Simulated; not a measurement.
# Ge2Pd2Y2, r2SCAN0: a self-consistent calculation at fixed positions

Program: an electronic-structure code (development build), plane waves with its own PAW datasets. The cell is a known structure type with other elements put in, then strained and with its atoms displaced. It was generated, and needn't be a real material.

## Input

Lengths are in Å, energies in eV and positions fractional. Keys for the starting density, mixing and convergence are left out.

```yaml
crystal:
  lattice:
    - [2.230829, 3.888085, 0.048766]
    - [-2.242719, 3.89495, 0.048109]
    - [0.001088, 0.092693, 7.174864]
  atoms:
    - { symbol: Ge, position: [0.344937, 0.327513, 0.858279] }
    - { symbol: Ge, position: [0.66271, 0.65417, 0.352608] }
    - { symbol: Pd, position: [0.344654, 0.33195, 0.231915] }
    - { symbol: Pd, position: [0.668316, 0.639806, 0.753593] }
    - { symbol: "Y", position: [0.005542, 0.986505, 0.019862] }
    - { symbol: "Y", position: [0.028971, 0.026146, 0.527248] }
kpoints:
  mp_grid: { grid: [3, 3, 2], shift: [0, 0, 0] }
magnetization:
  spin_polarized: false
scf:
  occupations: { method: fermi_dirac }
hamiltonian:
  pseudopotentials: { kind: paw }
  xc: r2scan0
basis:
  ecutwfc: 500
```

## Result

The hybrid ran on the mesh above. Its free energy and density were then corrected to a 5×5×3 mesh, by adding the change that an r2SCAN run showed between the two meshes.

- Free energy: -30297.0112 eV per cell, -5049.5019 eV per atom (its zero depends on the PAW datasets)
- Valence electrons: 86
- k-points at the start of the run: 10
- Spin: not polarised

Electrons near each atom are the smooth valence density's integral over a sphere (radii in Å: Ge 1.40, Pd 1.40, Y 1.40). The spheres may overlap, only waves up to 11 Å⁻¹ are summed, and the values aren't ionic charges.

| Atom | Electrons |
|---|---|
| Ge 1 | 13.11 |
| Ge 2 | 13.01 |
| Pd 3 | 17.40 |
| Pd 4 | 17.42 |
| Y 5 | 8.80 |
| Y 6 | 8.80 |

Long-wave Fourier components of the smooth valence density, as its integral over the cell times exp(-iG·r), in electrons:

| h k l | d, Å | Re | Im |
|---|---|---|---|
| 0 0 1 | 7.173 | 2.70 | 0.26 |
| 1 1 0 | 3.891 | -7.77 | -2.80 |
| 0 1 0 | 3.883 | -13.8 | -2.66 |
| 1 0 0 | 3.873 | -13.3 | -0.64 |
| 0 0 2 | 3.587 | -19.4 | 14.7 |
| 1 1 1 | 3.457 | 8.29 | 15.9 |
| 0 1 1 | 3.433 | -7.14 | -11.3 |
| 1 0 1 | 3.427 | -9.11 | -9.98 |
| 0 1 -1 | 3.397 | 6.45 | -9.80 |
| 1 0 -1 | 3.390 | 6.58 | -11.7 |
| 1 1 -1 | 3.384 | -9.90 | 13.9 |
| 1 1 2 | 2.671 | 20.8 | -9.24 |
| 0 1 2 | 2.651 | 20.5 | -10.5 |
| 1 0 2 | 2.649 | 18.8 | -13.0 |

This state isn't known to be the ground state.
